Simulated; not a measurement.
# F8Cs2As2, r2SCAN: a self-consistent calculation at fixed positions

Program: an electronic-structure code (development build), plane waves with its own PAW datasets. The cell is strained, with displaced atoms. It was generated, and needn't be a real material.

## Input

Lengths are in Å, energies in eV and positions fractional. Keys for the starting density, mixing and convergence are left out.

```yaml
crystal:
  lattice:
    - [6.872326, 0.083049, 0.083788]
    - [0.061341, 4.856831, -0.132755]
    - [-3.202682, -0.25457, 8.002286]
  atoms:
    - { symbol: F, position: [0.528078, 0.956642, 0.701101] }
    - { symbol: F, position: [0.465779, 0.445826, 0.302166] }
    - { symbol: Cs, position: [0.100937, 0.795027, 0.785183] }
    - { symbol: Cs, position: [0.898916, 0.287333, 0.213335] }
    - { symbol: F, position: [0.490741, 0.372862, 0.870473] }
    - { symbol: F, position: [0.499575, 0.865076, 0.124942] }
    - { symbol: As, position: [0.551651, 0.288709, 0.699844] }
    - { symbol: As, position: [0.468037, 0.786617, 0.315441] }
    - { symbol: F, position: [0.836798, 0.307332, 0.836648] }
    - { symbol: F, position: [0.169, 0.817356, 0.167742] }
    - { symbol: F, position: [0.235922, 0.265691, 0.586833] }
    - { symbol: F, position: [0.75469, 0.797347, 0.408029] }
kpoints:
  mp_grid: { grid: [3, 4, 3], shift: [0.5, 0.0, 0.5] }
magnetization:
  spin_polarized: false
scf:
  occupations: { method: methfessel_paxton, width: 0.0466 }
  lower_state_search: "off"
hamiltonian:
  pseudopotentials: { kind: paw }
  xc: r2scan
basis:
  ecutwfc: 500
```

## Result

- Free energy: -27585.9076 eV per cell, -2298.8256 eV per atom (its zero depends on the PAW datasets)
- Energy extrapolated to zero smearing: -27585.9076 eV per cell
- Valence electrons: 104
- k-points at the start of the run: 19
- Spin: not polarised

Electrons near each atom are the smooth valence density's integral over a sphere (radii in Å: F 0.96, Cs 1.40, As 1.40). The spheres may overlap, only waves up to 11 Å⁻¹ are summed, and the values aren't ionic charges.

| Atom | Electrons |
|---|---|
| F 1 | 6.87 |
| F 2 | 6.84 |
| Cs 3 | 6.68 |
| Cs 4 | 6.68 |
| F 5 | 6.82 |
| F 6 | 6.76 |
| As 7 | 15.84 |
| As 8 | 15.49 |
| F 9 | 6.74 |
| F 10 | 6.72 |
| F 11 | 6.71 |
| F 12 | 6.76 |

Long-wave Fourier components of the smooth valence density, as its integral over the cell times exp(-iG·r), in electrons:

| h k l | d, Å | Re | Im |
|---|---|---|---|
| 0 0 1 | 8.032 | -5.94 | 0.35 |
| 1 0 0 | 6.411 | -33.4 | 0.68 |
| 1 0 -1 | 6.219 | 12.7 | -0.26 |
| 0 1 0 | 4.850 | 1.69 | -0.66 |
| 1 0 1 | 4.311 | 3.06 | -0.06 |
| 0 1 -1 | 4.256 | -32.4 | 2.63 |
| 1 0 -2 | 4.138 | 29.2 | 0.84 |
| 0 1 1 | 4.056 | 30.1 | -3.62 |
| 0 0 2 | 4.016 | -36.1 | 1.94 |
| 1 1 -1 | 3.911 | 38.1 | -4.59 |
| 1 1 0 | 3.874 | 8.06 | -2.91 |
| 1 -1 0 | 3.862 | -7.32 | -1.17 |
| 1 -1 -1 | 3.743 | -38.2 | -3.66 |
| 2 0 -1 | 3.433 | -7.05 | 1.54 |

This state isn't known to be the ground state.
